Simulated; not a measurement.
# Sr2Cd3S2Br2, a composed functional: a self-consistent calculation at fixed positions

Program: an electronic-structure code (development build), plane waves with its own PAW datasets. The cell is a known structure type with other elements put in, then strained and with its atoms displaced. It was generated, and needn't be a real material.

## Input

Lengths are in Å, energies in eV and positions fractional. Keys for the starting density, mixing and convergence are left out.

```yaml
crystal:
  lattice:
    - [0.020586, 4.361659, -0.009478]
    - [4.332432, 0.020586, -0.006849]
    - [2.192425, 2.213146, -10.108236]
  atoms:
    - { symbol: Sr, position: [0.616302, 0.632764, 0.795567] }
    - { symbol: Sr, position: [0.408012, 0.404064, 0.204096] }
    - { symbol: Cd, position: [0.971368, 0.99846, 0.008129] }
    - { symbol: S, position: [0.168924, 0.182606, 0.669174] }
    - { symbol: S, position: [0.820551, 0.824475, 0.352119] }
    - { symbol: Cd, position: [0.253195, 0.76272, 0.499352] }
    - { symbol: Cd, position: [0.734728, 0.227751, 0.505296] }
    - { symbol: Br, position: [0.990472, 0.485594, 0.997077] }
    - { symbol: Br, position: [0.486079, 0.985641, 0.998746] }
kpoints:
  mp_grid: { grid: [3, 3, 1], shift: [0, 0, 0] }
magnetization:
  spin_polarized: false
scf:
  occupations: { method: fermi_dirac, width: 0.0597 }
hamiltonian:
  pseudopotentials: { kind: paw }
  xc: { preset: r2scan0, exx: 0.18 }
basis:
  ecutwfc: 500
```

## Result

The hybrid ran on the mesh above. Its free energy and density were then corrected to a 4×4×2 mesh, by adding the change that an r2SCAN run showed between the two meshes.

- Free energy: -39307.6109 eV per cell, -4367.5123 eV per atom (its zero depends on the PAW datasets)
- Valence electrons: 106
- k-points at the start of the run: 5
- Spin: not polarised

Electrons near each atom are the smooth valence density's integral over a sphere (radii in Å: Sr 1.40, Cd 1.40, S 1.32, Br 1.40). The spheres may overlap, only waves up to 11 Å⁻¹ are summed, and the values aren't ionic charges.

| Atom | Electrons |
|---|---|
| Sr 1 | 8.09 |
| Sr 2 | 8.08 |
| Cd 3 | 20.08 |
| S 4 | 5.30 |
| S 5 | 5.33 |
| Cd 6 | 18.79 |
| Cd 7 | 18.80 |
| Br 8 | 7.04 |
| Br 9 | 6.98 |

Long-wave Fourier components of the smooth valence density, as its integral over the cell times exp(-iG·r), in electrons:

| h k l | d, Å | Re | Im |
|---|---|---|---|
| 0 0 1 | 10.100 | -7.32 | 0.18 |
| 0 0 2 | 5.050 | 45.5 | -2.01 |
| 1 0 1 | 4.267 | 11.0 | 2.70 |
| 1 0 0 | 4.259 | 7.58 | 3.60 |
| 0 1 1 | 4.239 | 6.68 | 0.14 |
| 0 1 0 | 4.233 | 13.6 | 1.30 |
| 1 0 2 | 3.668 | 11.2 | 1.55 |
| 1 0 -1 | 3.653 | 14.0 | 2.44 |
| 0 1 2 | 3.648 | 13.2 | -0.74 |
| 0 1 -1 | 3.638 | 8.72 | -0.04 |
| 0 0 3 | 3.367 | -9.47 | -1.95 |
| 1 1 1 | 3.088 | -4.50 | -2.77 |
| 1 -1 0 | 3.059 | -4.79 | 2.87 |
| 1 0 3 | 2.970 | 25.3 | -0.81 |

This state isn't known to be the ground state.
